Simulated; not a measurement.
# CePd3B, PBE: a self-consistent calculation at fixed positions

Program: an electronic-structure code (development build), plane waves with its own PAW datasets. The cell matches entry 1511029 of the Crystallography Open Database, at 1.004 times its volume per atom.

## Input

Lengths are in Å, energies in eV and positions fractional. Keys for the starting density, mixing and convergence are left out.

```yaml
crystal:
  lattice:
    - [4.21, 0.0, 0.0]
    - [0.0, 4.21, 0.0]
    - [0.0, 0.0, 4.21]
  atoms:
    - { symbol: Ce, position: [0.0, 0.0, 0.0] }
    - { symbol: Pd, position: [0.0, 0.5, 0.5] }
    - { symbol: Pd, position: [0.5, 0.0, 0.5] }
    - { symbol: Pd, position: [0.5, 0.5, 0.0] }
    - { symbol: B, position: [0.5, 0.5, 0.5] }
kpoints:
  mp_grid: { grid: [4, 4, 4], shift: [0.0, 0.0, 0.0] }
magnetization:
  spin_polarized: false
scf:
  occupations: { method: fermi_dirac }
  lower_state_search: "off"
hamiltonian:
  pseudopotentials: { kind: paw }
  xc: pbe
basis:
  ecutwfc: 420
```

## Result

- Free energy: -27652.1016 eV per cell, -5530.4203 eV per atom (its zero depends on the PAW datasets)
- Energy extrapolated to zero smearing: -27651.9744 eV per cell
- Valence electrons: 69
- k-points at the start of the run: 10
- Spin: not polarised

Electrons near each atom are the smooth valence density's integral over a sphere (radii in Å: Ce 1.40, Pd 1.40, B 1.15). The spheres may overlap, only waves up to 11 Å⁻¹ are summed, and the values aren't ionic charges.

| Atom | Electrons |
|---|---|
| Ce 1 | 9.46 |
| Pd 2 | 17.65 |
| Pd 3 | 17.65 |
| Pd 4 | 17.65 |
| B 5 | 3.30 |

Long-wave Fourier components of the smooth valence density, as its integral over the cell times exp(-iG·r), in electrons:

| h k l | d, Å | Re | Im |
|---|---|---|---|
| 0 0 1 | 4.210 | -9.17 | 0.00 |
| 0 1 0 | 4.210 | -9.17 | 0.00 |
| 1 0 0 | 4.210 | -9.17 | 0.00 |
| 0 1 1 | 2.977 | -5.75 | 0.00 |
| 0 1 -1 | 2.977 | -5.75 | 0.00 |
| 1 0 1 | 2.977 | -5.75 | 0.00 |
| 1 0 -1 | 2.977 | -5.75 | 0.00 |
| 1 1 0 | 2.977 | -5.75 | 0.00 |
| 1 -1 0 | 2.977 | -5.75 | 0.00 |
| 1 1 1 | 2.431 | 30.6 | 0.00 |
| 1 1 -1 | 2.431 | 30.6 | 0.00 |
| 1 -1 1 | 2.431 | 30.6 | 0.00 |
| 1 -1 -1 | 2.431 | 30.6 | 0.00 |
| 0 0 2 | 2.105 | 26.3 | 0.00 |

This state isn't known to be the ground state.
